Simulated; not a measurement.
# W2Bi2B2, r2SCAN: a self-consistent calculation at fixed positions

Program: an electronic-structure code (development build), plane waves with its own PAW datasets. The cell is a known structure type with other elements put in, then strained and with its atoms displaced. It was generated, and needn't be a real material.

## Input

Lengths are in Å, energies in eV and positions fractional. Keys for the starting density, mixing and convergence are left out.

```yaml
crystal:
  lattice:
    - [3.683857, -0.08989, -0.135571]
    - [2.037144, -7.942465, -0.035655]
    - [0.131354, 0.014335, -3.508702]
  atoms:
    - { symbol: W, position: [0.924265, 0.200401, 0.729043] }
    - { symbol: W, position: [0.119605, 0.806453, 0.254176] }
    - { symbol: Bi, position: [0.285795, 0.394356, 0.243608] }
    - { symbol: Bi, position: [0.715873, 0.589574, 0.711172] }
    - { symbol: B, position: [0.456018, 0.080132, 0.254594] }
    - { symbol: B, position: [0.538404, 0.942452, 0.758362] }
kpoints:
  mp_grid: { grid: [5, 3, 5], shift: [0.5, 0.0, 0.5] }
magnetization:
  spin_polarized: false
scf:
  occupations: { method: cold, width: 0.0724 }
  lower_state_search: "off"
hamiltonian:
  pseudopotentials: { kind: paw }
  xc: r2scan
basis:
  ecutwfc: 500
```

## Result

- Free energy: -45920.7980 eV per cell, -7653.4663 eV per atom (its zero depends on the PAW datasets)
- Energy extrapolated to zero smearing: -45920.7982 eV per cell
- Valence electrons: 64
- k-points at the start of the run: 38
- Spin: not polarised

Electrons near each atom are the smooth valence density's integral over a sphere (radii in Å: W 1.40, Bi 1.40, B 1.15). The spheres may overlap, only waves up to 11 Å⁻¹ are summed, and the values aren't ionic charges.

| Atom | Electrons |
|---|---|
| W 1 | 12.19 |
| W 2 | 12.04 |
| Bi 3 | 13.20 |
| Bi 4 | 13.12 |
| B 5 | 2.55 |
| B 6 | 2.47 |

Long-wave Fourier components of the smooth valence density, as its integral over the cell times exp(-iG·r), in electrons:

| h k l | d, Å | Re | Im |
|---|---|---|---|
| 0 1 0 | 7.890 | -8.88 | -1.62 |
| 0 2 0 | 3.945 | -5.67 | 0.97 |
| 1 1 0 | 3.617 | 3.55 | -2.48 |
| 1 0 0 | 3.539 | 6.79 | -2.00 |
| 0 0 1 | 3.501 | -3.18 | -0.31 |
| 0 1 -1 | 3.213 | -2.85 | 0.08 |
| 0 1 1 | 3.188 | 4.96 | -0.98 |
| 1 2 0 | 3.084 | 7.11 | 2.36 |
| 1 -1 0 | 2.944 | 5.57 | -0.30 |
| 0 2 -1 | 2.633 | -18.2 | 1.08 |
| 0 3 0 | 2.630 | -6.17 | 1.08 |
| 1 1 1 | 2.610 | 19.3 | 1.68 |
| 0 2 1 | 2.605 | 18.4 | 3.23 |
| 1 0 1 | 2.587 | -20.7 | -0.97 |

This state isn't known to be the ground state.
